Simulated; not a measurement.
# ThAu2In, r2SCAN: a self-consistent calculation at fixed positions

Program: an electronic-structure code (development build), plane waves with its own PAW datasets. The cell is strained, with displaced atoms. It was generated, and needn't be a real material.

## Input

Lengths are in Å, energies in eV and positions fractional. Keys for the starting density, mixing and convergence are left out.

```yaml
crystal:
  lattice:
    - [-0.05651, 3.568599, 3.585473]
    - [3.52998, -0.002701, 3.531664]
    - [3.504416, 3.489226, 0.022863]
  atoms:
    - { symbol: Th, position: [0.489993, 0.481111, 0.456266] }
    - { symbol: Au, position: [0.255703, 0.229113, 0.215692] }
    - { symbol: Au, position: [0.783743, 0.692817, 0.713184] }
    - { symbol: In, position: [0.96677, 0.975037, 0.046702] }
kpoints:
  mp_grid: { grid: [4, 5, 5], shift: [0.0, 0.0, 0.0] }
magnetization:
  spin_polarized: false
scf:
  occupations: { method: tetrahedron }
  lower_state_search: "off"
hamiltonian:
  pseudopotentials: { kind: paw }
  xc: r2scan
basis:
  ecutwfc: 500
```

## Result

- Free energy: -45185.8076 eV per cell, -11296.4519 eV per atom (its zero depends on the PAW datasets)
- Valence electrons: 63
- k-points at the start of the run: 51
- Spin: not polarised

Electrons near each atom are the smooth valence density's integral over a sphere (radii in Å: Th 1.40, Au 1.40, In 1.40). The spheres may overlap, only waves up to 11 Å⁻¹ are summed, and the values aren't ionic charges.

| Atom | Electrons |
|---|---|
| Th 1 | 8.55 |
| Au 2 | 18.00 |
| Au 3 | 18.03 |
| In 4 | 11.55 |

Long-wave Fourier components of the smooth valence density, as its integral over the cell times exp(-iG·r), in electrons:

| h k l | d, Å | Re | Im |
|---|---|---|---|
| 1 0 0 | 4.162 | 5.57 | 1.25 |
| 0 1 0 | 4.078 | 0.00 | -0.05 |
| 1 1 1 | 4.074 | 4.80 | -1.71 |
| 0 0 1 | 4.039 | 2.90 | -4.44 |
| 1 1 0 | 3.546 | -13.5 | 0.78 |
| 0 1 1 | 3.545 | -10.5 | -11.2 |
| 1 0 1 | 3.529 | -13.1 | -1.66 |
| 1 -1 0 | 2.530 | 26.8 | -6.79 |
| 2 1 1 | 2.529 | 27.4 | 7.28 |
| 1 0 -1 | 2.518 | 26.2 | -4.12 |
| 1 2 1 | 2.497 | 24.0 | 13.4 |
| 0 1 -1 | 2.475 | 27.0 | 2.76 |
| 1 1 2 | 2.473 | 23.9 | 10.5 |
| 2 1 0 | 2.160 | 2.04 | 2.50 |

This state isn't known to be the ground state.
